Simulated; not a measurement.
# CeV2, PBE: a self-consistent calculation at fixed positions

Program: an electronic-structure code (development build), plane waves with its own PAW datasets. The cell is a known structure type with other elements put in, then strained and with its atoms displaced. It was generated, and needn't be a real material.

## Input

Lengths are in Å, energies in eV and positions fractional. Keys for the starting density, mixing and convergence are left out.

```yaml
crystal:
  lattice:
    - [0.011396, 4.152053, 0.001393]
    - [4.079868, 0.011396, 0.034117]
    - [2.004584, 2.080049, -4.838941]
  atoms:
    - { symbol: Ce, position: [0.97753, 0.990375, 0.993087] }
    - { symbol: V, position: [0.77457, 0.25165, 0.493988] }
    - { symbol: V, position: [0.205473, 0.750295, 0.510221] }
kpoints:
  mp_grid: { grid: [5, 5, 4], shift: [0.5, 0.5, 0.0] }
magnetization:
  spin_polarized: false
scf:
  occupations: { method: fermi_dirac }
  lower_state_search: "off"
hamiltonian:
  pseudopotentials: { kind: paw }
  xc: pbe
basis:
  ecutwfc: 420
```

## Result

- Free energy: -12396.8650 eV per cell, -4132.2883 eV per atom (its zero depends on the PAW datasets)
- Energy extrapolated to zero smearing: -12396.7130 eV per cell
- Valence electrons: 38
- k-points at the start of the run: 51
- Spin: not polarised

Electrons near each atom are the smooth valence density's integral over a sphere (radii in Å: Ce 1.40, V 1.40). The spheres may overlap, only waves up to 11 Å⁻¹ are summed, and the values aren't ionic charges.

| Atom | Electrons |
|---|---|
| Ce 1 | 9.36 |
| V 2 | 11.86 |
| V 3 | 11.86 |

Long-wave Fourier components of the smooth valence density, as its integral over the cell times exp(-iG·r), in electrons:

| h k l | d, Å | Re | Im |
|---|---|---|---|
| 0 0 1 | 4.856 | -13.5 | 0.65 |
| 1 0 0 | 3.819 | 10.5 | 1.16 |
| 1 0 1 | 3.817 | 2.95 | 1.01 |
| 0 1 0 | 3.784 | 6.18 | 0.38 |
| 0 1 1 | 3.739 | 5.22 | 0.67 |
| 1 1 1 | 2.918 | -11.6 | 0.39 |
| 1 -1 0 | 2.902 | -11.3 | -0.73 |
| 0 1 -1 | 2.557 | 4.06 | 0.05 |
| 1 0 -1 | 2.554 | -0.62 | 0.00 |
| 1 0 2 | 2.552 | 4.85 | 0.79 |
| 0 1 2 | 2.515 | 4.50 | 0.41 |
| 1 1 0 | 2.515 | 17.2 | 1.45 |
| 1 -1 1 | 2.504 | 17.2 | 1.17 |
| 1 1 2 | 2.487 | 17.1 | 1.31 |

This state isn't known to be the ground state.
